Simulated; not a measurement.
# Ba2Si2Se2O2, PBE: a self-consistent calculation at fixed positions

Program: an electronic-structure code (development build), plane waves with its own PAW datasets. The cell is a known structure type with other elements put in, then strained and with its atoms displaced. It was generated, and needn't be a real material.

## Input

Lengths are in Å, energies in eV and positions fractional. Keys for the starting density, mixing and convergence are left out.

```yaml
crystal:
  lattice:
    - [4.225037, -0.037275, 0.018973]
    - [2.172987, -6.679683, 0.08307]
    - [-0.029297, 0.070039, -6.514611]
  atoms:
    - { symbol: Ba, position: [0.373337, 0.216731, 0.72882] }
    - { symbol: Ba, position: [0.606263, 0.792072, 0.246811] }
    - { symbol: Si, position: [0.128911, 0.822771, 0.739735] }
    - { symbol: Si, position: [0.910488, 0.195624, 0.25132] }
    - { symbol: Se, position: [0.722022, 0.596173, 0.755861] }
    - { symbol: Se, position: [0.323333, 0.399986, 0.232202] }
    - { symbol: O, position: [0.014211, 0.003237, 0.018288] }
    - { symbol: O, position: [0.960753, 0.010158, 0.49411] }
kpoints:
  mp_grid: { grid: [5, 3, 3], shift: [0.0, 0.0, 0.0] }
magnetization:
  spin_polarized: false
scf:
  occupations: { method: gaussian, width: 0.0268 }
  lower_state_search: "off"
hamiltonian:
  pseudopotentials: { kind: paw }
  xc: pbe
basis:
  ecutwfc: 420
```

## Result

- Free energy: -25248.6182 eV per cell, -3156.0773 eV per atom (its zero depends on the PAW datasets)
- Energy extrapolated to zero smearing: -25248.6174 eV per cell
- Valence electrons: 72
- k-points at the start of the run: 23
- Spin: not polarised

Electrons near each atom are the smooth valence density's integral over a sphere (radii in Å: Ba 1.40, Si 1.40, Se 1.40, O 0.95). The spheres may overlap, only waves up to 11 Å⁻¹ are summed, and the values aren't ionic charges.

| Atom | Electrons |
|---|---|
| Ba 1 | 7.36 |
| Ba 2 | 7.34 |
| Si 3 | 3.15 |
| Si 4 | 3.41 |
| Se 5 | 15.05 |
| Se 6 | 15.09 |
| O 7 | 5.57 |
| O 8 | 5.58 |

Long-wave Fourier components of the smooth valence density, as its integral over the cell times exp(-iG·r), in electrons:

| h k l | d, Å | Re | Im |
|---|---|---|---|
| 0 1 0 | 6.659 | -6.69 | -1.01 |
| 0 0 1 | 6.513 | 1.07 | -0.83 |
| 0 1 -1 | 4.708 | 6.23 | 1.59 |
| 0 1 1 | 4.607 | -9.93 | -0.70 |
| 1 1 0 | 4.048 | -2.57 | 0.40 |
| 1 0 0 | 4.006 | -2.59 | 1.07 |
| 1 1 -1 | 3.461 | -16.3 | 2.72 |
| 1 0 -1 | 3.415 | 14.4 | -4.47 |
| 1 1 1 | 3.415 | 16.1 | -4.46 |
| 1 0 1 | 3.410 | -15.1 | 0.73 |
| 0 2 0 | 3.329 | 8.18 | 0.07 |
| 0 0 2 | 3.257 | -23.5 | -3.75 |
| 1 2 0 | 3.088 | 28.9 | -2.05 |
| 1 -1 0 | 3.034 | 29.1 | -1.32 |

This state isn't known to be the ground state.
